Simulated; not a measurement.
# H4S2, LDA: a self-consistent calculation at fixed positions

Program: an electronic-structure code (development build), plane waves with its own PAW datasets. The cell is a known structure type with other elements put in, at an estimated volume, with no exact symmetry. It was generated, and needn't be a real material.

## Input

Lengths are in Å, energies in eV and positions fractional. Keys for the starting density, mixing and convergence are left out.

```yaml
crystal:
  lattice:
    - [-2.9748339, 6.1134782, 3.05588561]
    - [2.77765321, -0.03606284, 2.93083059]
    - [2.81617388, 3.01470084, -0.07458351]
  atoms:
    - { symbol: H, position: [0.131847, 0.442779, 0.261903] }
    - { symbol: H, position: [0.643633, 0.895024, 0.276412] }
    - { symbol: H, position: [0.351249, 0.155673, 0.820977] }
    - { symbol: H, position: [0.869815, 0.666109, 0.76703] }
    - { symbol: S, position: [0.964144, 0.993322, 0.031224] }
    - { symbol: S, position: [0.504834, 0.505719, 0.98146] }
kpoints:
  mp_grid: { grid: [3, 5, 5], shift: [0.0, 0.0, 0.0] }
magnetization:
  spin_polarized: false
scf:
  occupations: { method: cold, width: 0.0463 }
  lower_state_search: "off"
hamiltonian:
  pseudopotentials: { kind: paw }
  xc: lda
basis:
  ecutwfc: 420
```

## Result

- Free energy: -1792.7569 eV per cell, -298.7928 eV per atom (its zero depends on the PAW datasets)
- Energy extrapolated to zero smearing: -1792.7569 eV per cell
- Valence electrons: 16
- k-points at the start of the run: 38
- Spin: not polarised

Electrons near each atom are the smooth valence density's integral over a sphere (radii in Å: H 0.66, S 1.32). The spheres may overlap, only waves up to 11 Å⁻¹ are summed, and the values aren't ionic charges.

| Atom | Electrons |
|---|---|
| H 1 | 0.35 |
| H 2 | 0.36 |
| H 3 | 0.36 |
| H 4 | 0.36 |
| S 5 | 4.80 |
| S 6 | 4.78 |

Long-wave Fourier components of the smooth valence density, as the integral over the cell of the density times exp(-iG·r), in electrons:

| h k l | d, Å | Re | Im |
|---|---|---|---|
| 1 0 0 | 6.982 | -0.02 | 1.27 |
| 1 0 1 | 3.642 | -0.04 | -0.37 |
| 0 1 0 | 3.565 | -0.06 | 0.45 |
| 2 0 0 | 3.491 | 5.58 | 1.21 |
| 0 0 1 | 3.452 | 6.22 | -0.28 |
| 0 1 1 | 3.404 | 0.12 | -0.83 |
| 1 -1 0 | 3.389 | 6.07 | 0.56 |
| 1 1 1 | 3.334 | 5.93 | 0.39 |
| 2 0 1 | 3.044 | 3.10 | 1.27 |
| 1 1 0 | 2.997 | 3.01 | 1.07 |
| 1 -1 -1 | 2.844 | 2.73 | -0.27 |
| 1 0 -1 | 2.737 | -0.23 | 0.95 |
| 2 1 1 | 2.726 | -0.09 | 0.57 |
| 2 -1 0 | 2.707 | -0.33 | 0.92 |

This state isn't known to be the ground state.
